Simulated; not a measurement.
# S4Nb2Sn2, PBE: a self-consistent calculation at fixed positions

Program: an electronic-structure code (development build), plane waves with its own PAW datasets. The cell matches entry 1524323 of the Crystallography Open Database, at 1.003 times its volume per atom.

## Input

Lengths are in Å, energies in eV and positions fractional. Keys for the starting density, mixing and convergence are left out.

```yaml
crystal:
  lattice:
    - [3.327664, 0.0, 0.0]
    - [-1.663832, 2.881843, 0.0]
    - [0.0, 0.0, 17.389147]
  atoms:
    - { symbol: S, position: [0.0, 0.0, 0.16] }
    - { symbol: S, position: [0.0, 0.0, 0.66] }
    - { symbol: S, position: [0.0, 0.0, 0.34] }
    - { symbol: S, position: [0.0, 0.0, 0.84] }
    - { symbol: Nb, position: [0.3333, 0.6667, 0.25], spin: 1, spin_axis: [-0.82252, 0.55416, 0.12798] }
    - { symbol: Nb, position: [0.6666, 0.3333, 0.75], spin: 1, spin_axis: [-0.34909, 0.79834, -0.4907] }
    - { symbol: Sn, position: [0.0, 0.0, 0.0] }
    - { symbol: Sn, position: [0.0, 0.0, 0.5] }
kpoints:
  mp_grid: { grid: [6, 6, 1], shift: [0.0, 0.0, 0.0] }
magnetization:
  noncollinear: true
  spin_orbit: false
scf:
  occupations: { method: gaussian, width: 0.0238 }
hamiltonian:
  pseudopotentials: { kind: paw }
  xc: pbe
basis:
  ecutwfc: 420
```

## Result

- Free energy: -24768.4603 eV per cell, -3096.0575 eV per atom (its zero depends on the PAW datasets)
- Energy extrapolated to zero smearing: -24768.4590 eV per cell
- Valence electrons: 78
- k-points at the start of the run: 13
- Spin: spinor wavefunctions
- Total spin moment of the cell: about (-0.1, 0.2, -0.1) μB

Electrons near each atom are the smooth valence density's integral over a sphere (radii in Å: S 1.32, Nb 1.40, Sn 1.40). The spheres may overlap, only waves up to 11 Å⁻¹ are summed, and the values aren't ionic charges. The spin moments are the program's own, under a smooth weight round each atom that overlaps its neighbours', so an atom can show some of a neighbour's spin and they needn't add up to the total.

| Atom | Electrons | Spin moment (x, y, z), μB |
|---|---|---|
| S 1 | 5.50 | 0.00, 0.00, 0.00 |
| S 2 | 5.50 | 0.00, 0.00, 0.00 |
| S 3 | 5.50 | 0.00, 0.00, 0.00 |
| S 4 | 5.50 | 0.00, 0.00, 0.00 |
| Nb 5 | 11.51 | -0.01, 0.01, 0.00 |
| Nb 6 | 11.51 | -0.01, 0.01, 0.00 |
| Sn 7 | 12.09 | -0.02, 0.02, -0.01 |
| Sn 8 | 12.09 | -0.02, 0.02, -0.01 |

Long-wave Fourier components of the smooth valence density, as its integral over the cell times exp(-iG·r), in electrons:

| h k l | d, Å | Re | Im |
|---|---|---|---|
| 0 0 2 | 8.695 | -7.26 | 0.00 |
| 0 0 4 | 4.347 | 28.9 | 0.00 |
| 0 0 6 | 2.898 | 12.6 | 0.00 |
| 0 1 0 | 2.882 | 18.9 | 0.00 |
| 1 0 0 | 2.882 | 18.9 | 0.00 |
| 1 -1 0 | 2.882 | 18.9 | 0.00 |
| 0 1 1 | 2.843 | 11.0 | 0.00 |
| 0 1 -1 | 2.843 | -11.0 | 0.00 |
| 1 0 1 | 2.843 | -11.0 | 0.00 |
| 1 0 -1 | 2.843 | 11.0 | 0.00 |
| 1 -1 1 | 2.843 | 11.0 | 0.00 |
| 1 -1 -1 | 2.843 | -11.0 | 0.00 |
| 0 1 2 | 2.736 | 17.2 | 0.00 |
| 0 1 -2 | 2.736 | 17.2 | 0.00 |

This state isn't known to be the ground state.
